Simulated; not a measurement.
# NBiCa2La, PBE with spin-orbit coupling: a self-consistent calculation at fixed positions

Program: an electronic-structure code (development build), plane waves with its own PAW datasets. The cell is a crystal's, with a point defect. It was generated, and needn't be a real material.

## Input

Lengths are in Å, energies in eV and positions fractional. Keys for the starting density, mixing and convergence are left out.

```yaml
crystal:
  lattice:
    - [4.807217, 0.024844, 0.031547]
    - [0.024844, 4.91148, -0.06069]
    - [0.031547, -0.06069, 4.873556]
  atoms:
    - { symbol: "N", position: [0.491217, 0.516113, 0.470803] }
    - { symbol: Bi, position: [0.988539, 0.99101, 0.002982] }
    - { symbol: Ca, position: [0.01773, 0.493242, 0.467613] }
    - { symbol: La, position: [0.47122, 0.971522, 0.457092] }
    - { symbol: Ca, position: [0.479154, 0.534386, 0.983249] }
kpoints:
  mp_grid: { grid: [4, 4, 4], shift: [0.5, 0.5, 0.5] }
magnetization:
  noncollinear: true
  spin_orbit: true
scf:
  occupations: { method: fermi_dirac, width: 0.055 }
hamiltonian:
  pseudopotentials: { kind: paw_fr }
  xc: pbe
basis:
  ecutwfc: 420
```

## Result

- Free energy: -22715.6761 eV per cell, -4543.1352 eV per atom (its zero depends on the PAW datasets)
- Energy extrapolated to zero smearing: -22715.6622 eV per cell
- Valence electrons: 51
- k-points at the start of the run: 32
- Spin: spinor wavefunctions, with every site's spin moment under 0.01 μB

Electrons near each atom are the smooth valence density's integral over a sphere (radii in Å: N 1.02, Bi 1.40, Ca 1.40, La 1.40). The spheres may overlap, only waves up to 11 Å⁻¹ are summed, and the values aren't ionic charges.

| Atom | Electrons |
|---|---|
| N 1 | 4.86 |
| Bi 2 | 13.08 |
| Ca 3 | 8.65 |
| La 4 | 8.46 |
| Ca 5 | 8.62 |

Long-wave Fourier components of the smooth valence density, as its integral over the cell times exp(-iG·r), in electrons:

| h k l | d, Å | Re | Im |
|---|---|---|---|
| 0 1 0 | 4.910 | -0.90 | 3.77 |
| 0 0 1 | 4.872 | 0.28 | -3.74 |
| 1 0 0 | 4.807 | -0.05 | -2.56 |
| 0 1 -1 | 3.502 | 8.23 | 1.01 |
| 1 1 0 | 3.453 | 8.35 | -0.89 |
| 1 0 1 | 3.445 | 5.10 | 1.56 |
| 1 -1 0 | 3.417 | 7.69 | 3.83 |
| 0 1 1 | 3.416 | 8.39 | 0.73 |
| 1 0 -1 | 3.399 | 5.64 | 1.64 |
| 1 -1 1 | 2.833 | 17.9 | 2.44 |
| 1 1 -1 | 2.828 | 18.0 | -0.28 |
| 1 1 1 | 2.807 | 17.4 | 3.28 |
| 1 -1 -1 | 2.763 | 17.2 | -1.18 |
| 0 2 0 | 2.455 | 20.3 | -0.55 |

This state isn't known to be the ground state.
